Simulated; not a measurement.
# B2Tm, a composed functional: a self-consistent calculation at fixed positions

Program: an electronic-structure code (development build), plane waves with its own PAW datasets. The cell is strained, with displaced atoms. It was generated, and needn't be a real material.

## Input

Lengths are in Å, energies in eV and positions fractional. Keys for the starting density, mixing and convergence are left out.

```yaml
crystal:
  lattice:
    - [1.618408, 2.834982, 0.036085]
    - [-1.5783, 2.811825, 0.034536]
    - [0.001782, 0.046907, 3.69998]
  atoms:
    - { symbol: B, position: [0.346053, 0.321846, 0.488186] }
    - { symbol: B, position: [0.663466, 0.651824, 0.503296] }
    - { symbol: Tm, position: [0.065094, 0.994866, 0.957505] }
kpoints:
  mp_grid: { grid: [6, 6, 5], shift: [0.0, 0.5, 0.0] }
magnetization:
  spin_polarized: false
scf:
  occupations: { method: fermi_dirac }
  lower_state_search: "off"
hamiltonian:
  pseudopotentials: { kind: paw }
  xc: { exchange: { rpbe: 0.2, slater: 0.8 }, correlation: pbe }
basis:
  ecutwfc: 420
```

## Result

- Free energy: -12963.8998 eV per cell, -4321.2999 eV per atom (its zero depends on the PAW datasets)
- Energy extrapolated to zero smearing: -12963.7385 eV per cell
- Valence electrons: 29
- k-points at the start of the run: 90
- Spin: not polarised

Electrons near each atom are the smooth valence density's integral over a sphere (radii in Å: B 1.15, Tm 1.40). The spheres may overlap, only waves up to 11 Å⁻¹ are summed, and the values aren't ionic charges.

| Atom | Electrons |
|---|---|
| B 1 | 3.01 |
| B 2 | 3.05 |
| Tm 3 | 21.31 |

Long-wave Fourier components of the smooth valence density, as its integral over the cell times exp(-iG·r), in electrons:

| h k l | d, Å | Re | Im |
|---|---|---|---|
| 0 0 1 | 3.699 | 13.3 | 4.58 |
| 1 1 0 | 2.822 | 13.0 | -5.66 |
| 1 0 0 | 2.799 | 12.5 | -5.97 |
| 0 1 0 | 2.765 | 13.7 | 0.38 |
| 1 1 1 | 2.272 | 13.6 | -1.35 |
| 1 0 1 | 2.246 | 13.4 | -1.81 |
| 0 1 1 | 2.227 | 12.8 | 3.79 |
| 1 0 -1 | 2.218 | 10.7 | -7.91 |
| 1 1 -1 | 2.217 | 10.7 | -7.52 |
| 0 1 -1 | 2.202 | 13.0 | -2.86 |
| 0 0 2 | 1.850 | 9.69 | 5.35 |
| 2 1 0 | 1.632 | 6.62 | -6.41 |
| 1 2 0 | 1.611 | 8.55 | -2.99 |
| 1 -1 0 | 1.598 | 8.15 | -3.79 |

This state isn't known to be the ground state.
